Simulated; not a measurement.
# Au2La2Ca4, PBE: a self-consistent calculation at fixed positions

Program: an electronic-structure code (development build), plane waves with its own PAW datasets. The cell is disordered. It was generated, and needn't be a real material.

## Input

Lengths are in Å, energies in eV and positions fractional. Keys for the starting density, mixing and convergence are left out.

```yaml
crystal:
  lattice:
    - [6.409168, 0.330263, -0.107702]
    - [0.460101, 6.930857, -0.283241]
    - [0.046132, -0.438882, 5.671484]
  atoms:
    - { symbol: Au, position: [0.312214, 0.040716, 0.476109] }
    - { symbol: Au, position: [0.296502, 0.464902, 0.054883] }
    - { symbol: La, position: [0.007663, 0.429999, 0.617343] }
    - { symbol: La, position: [0.139957, 0.050409, 0.978899] }
    - { symbol: Ca, position: [0.445517, 0.625767, 0.520429] }
    - { symbol: Ca, position: [0.746328, 0.39953, 0.112513] }
    - { symbol: Ca, position: [0.641354, 0.960488, 0.098657] }
    - { symbol: Ca, position: [0.810418, 0.894246, 0.585324] }
kpoints:
  mp_grid: { grid: [3, 3, 3], shift: [0.0, 0.0, 0.5] }
magnetization:
  spin_polarized: false
scf:
  occupations: { method: fermi_dirac }
  lower_state_search: "off"
hamiltonian:
  pseudopotentials: { kind: paw }
  xc: pbe
basis:
  ecutwfc: 420
```

## Result

- Free energy: -46065.6767 eV per cell, -5758.2096 eV per atom (its zero depends on the PAW datasets)
- Energy extrapolated to zero smearing: -46065.5234 eV per cell
- Valence electrons: 100
- k-points at the start of the run: 14
- Spin: not polarised

Electrons near each atom are the smooth valence density's integral over a sphere (radii in Å: Au 1.40, La 1.40, Ca 1.40). The spheres may overlap, only waves up to 11 Å⁻¹ are summed, and the values aren't ionic charges.

| Atom | Electrons |
|---|---|
| Au 1 | 17.84 |
| Au 2 | 17.79 |
| La 3 | 8.27 |
| La 4 | 8.29 |
| Ca 5 | 8.50 |
| Ca 6 | 8.55 |
| Ca 7 | 8.53 |
| Ca 8 | 8.53 |

Long-wave Fourier components of the smooth valence density, as its integral over the cell times exp(-iG·r), in electrons:

| h k l | d, Å | Re | Im |
|---|---|---|---|
| 0 1 0 | 6.856 | 2.39 | -6.16 |
| 1 0 0 | 6.374 | -7.82 | -18.9 |
| 0 0 1 | 5.650 | -1.01 | -6.45 |
| 1 1 0 | 4.968 | -9.14 | -3.87 |
| 0 1 -1 | 4.633 | -12.2 | -11.9 |
| 1 -1 0 | 4.417 | 7.33 | 8.62 |
| 1 0 1 | 4.230 | 0.23 | 12.3 |
| 1 0 -1 | 4.225 | 2.88 | -8.05 |
| 0 1 1 | 4.131 | -20.3 | -7.96 |
| 1 1 -1 | 3.895 | 8.62 | 19.4 |
| 1 -1 1 | 3.615 | 1.67 | 14.7 |
| 1 1 1 | 3.586 | 9.99 | 15.0 |
| 0 2 0 | 3.428 | 38.7 | 8.44 |
| 1 -1 -1 | 3.358 | 4.54 | 9.01 |

This state isn't known to be the ground state.
